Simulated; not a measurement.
# BeIr, PBE: a self-consistent calculation at fixed positions

Program: an electronic-structure code (development build), plane waves with its own PAW datasets. The cell is a known structure type with other elements put in, then strained and with its atoms displaced. It was generated, and needn't be a real material.

## Input

Lengths are in Å, energies in eV and positions fractional. Keys for the starting density, mixing and convergence are left out.

```yaml
crystal:
  lattice:
    - [2.783273, -0.010646, -0.004548]
    - [-0.010646, 2.760561, 0.014915]
    - [-0.004548, 0.014915, 2.770769]
  atoms:
    - { symbol: Be, position: [0.024025, 0.029195, 0.96279] }
    - { symbol: Ir, position: [0.481805, 0.519254, 0.537719] }
kpoints:
  mp_grid: { grid: [6, 6, 6], shift: [0.5, 0.0, 0.0] }
magnetization:
  spin_polarized: false
scf:
  occupations: { method: fermi_dirac }
  lower_state_search: "off"
hamiltonian:
  pseudopotentials: { kind: paw }
  xc: pbe
basis:
  ecutwfc: 420
```

## Result

- Free energy: -12028.9890 eV per cell, -6014.4945 eV per atom (its zero depends on the PAW datasets)
- Energy extrapolated to zero smearing: -12028.9707 eV per cell
- Valence electrons: 19
- k-points at the start of the run: 108
- Spin: not polarised

Electrons near each atom are the smooth valence density's integral over a sphere (radii in Å: Be 1.31, Ir 1.40). The spheres may overlap, only waves up to 11 Å⁻¹ are summed, and the values aren't ionic charges.

| Atom | Electrons |
|---|---|
| Be 1 | 2.85 |
| Ir 2 | 16.34 |

Long-wave Fourier components of the smooth valence density, as its integral over the cell times exp(-iG·r), in electrons:

| h k l | d, Å | Re | Im |
|---|---|---|---|
| 1 0 0 | 2.783 | -8.67 | -1.16 |
| 0 0 1 | 2.771 | -8.39 | 2.32 |
| 0 1 0 | 2.760 | -8.54 | 1.00 |
| 1 -1 0 | 1.967 | 5.39 | 1.27 |
| 1 0 -1 | 1.967 | 5.18 | 1.83 |
| 0 1 1 | 1.966 | 5.15 | -1.89 |
| 1 0 1 | 1.960 | 5.47 | -0.65 |
| 1 1 0 | 1.952 | 5.44 | -0.06 |
| 0 1 -1 | 1.945 | 5.32 | 0.58 |
| 1 -1 -1 | 1.612 | -3.23 | -1.61 |
| 1 1 1 | 1.600 | -3.45 | 0.85 |
| 1 -1 1 | 1.597 | -3.53 | -0.01 |
| 1 1 -1 | 1.592 | -3.42 | -0.75 |
| 2 0 0 | 1.392 | 2.12 | 0.52 |

This state isn't known to be the ground state.
